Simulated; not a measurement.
# Ni, a composed functional: a self-consistent calculation at fixed positions

Program: an electronic-structure code (development build), plane waves with its own PAW datasets. The cell is a known structure type with other elements put in, at an estimated volume. It was generated, and needn't be a real material.

## Input

Lengths are in Å, energies in eV and positions fractional. Keys for the starting density, mixing and convergence are left out.

```yaml
crystal:
  lattice:
    - [0.0, 1.768396, 1.768396]
    - [1.768396, 0.0, 1.768396]
    - [1.768396, 1.768396, 0.0]
  atoms:
    - { symbol: Ni, position: [0.0, 0.0, 0.0] }
kpoints:
  mp_grid: { grid: [9, 9, 9], shift: [0.0, 0.0, 0.0] }
magnetization:
  spin_polarized: false
scf:
  occupations: { method: fermi_dirac }
  lower_state_search: "off"
hamiltonian:
  pseudopotentials: { kind: paw }
  xc: { exchange: { b88: 0.12, rpbe: 0.88 }, correlation: lyp }
basis:
  ecutwfc: 420
```

## Result

- Free energy: -5845.4599 eV per cell, -5845.4599 eV per atom (its zero depends on the PAW datasets)
- Energy extrapolated to zero smearing: -5845.4177 eV per cell
- Valence electrons: 18
- k-points at the start of the run: 35
- Spin: not polarised

Electrons near each atom are the smooth valence density's integral over a sphere (radii in Å: Ni 1.38). The spheres may overlap, only waves up to 11 Å⁻¹ are summed, and the values aren't ionic charges.

| Atom | Electrons |
|---|---|
| Ni 1 | 17.94 |

Long-wave Fourier components of the smooth valence density, as its integral over the cell times exp(-iG·r), in electrons:

| h k l | d, Å | Re | Im |
|---|---|---|---|
| 0 0 1 | 2.042 | 10.6 | 0.00 |
| 0 1 0 | 2.042 | 10.6 | 0.00 |
| 1 0 0 | 2.042 | 10.6 | 0.00 |
| 1 1 1 | 2.042 | 10.6 | 0.00 |
| 0 1 1 | 1.768 | 9.37 | 0.00 |
| 1 0 1 | 1.768 | 9.37 | 0.00 |
| 1 1 0 | 1.768 | 9.37 | 0.00 |
| 1 2 1 | 1.250 | 6.03 | 0.00 |
| 2 1 1 | 1.250 | 6.03 | 0.00 |
| 0 1 -1 | 1.250 | 6.03 | 0.00 |
| 1 0 -1 | 1.250 | 6.03 | 0.00 |
| 1 1 2 | 1.250 | 6.03 | 0.00 |
| 1 -1 0 | 1.250 | 6.03 | 0.00 |
| 0 1 2 | 1.066 | 4.46 | 0.00 |

This state isn't known to be the ground state.
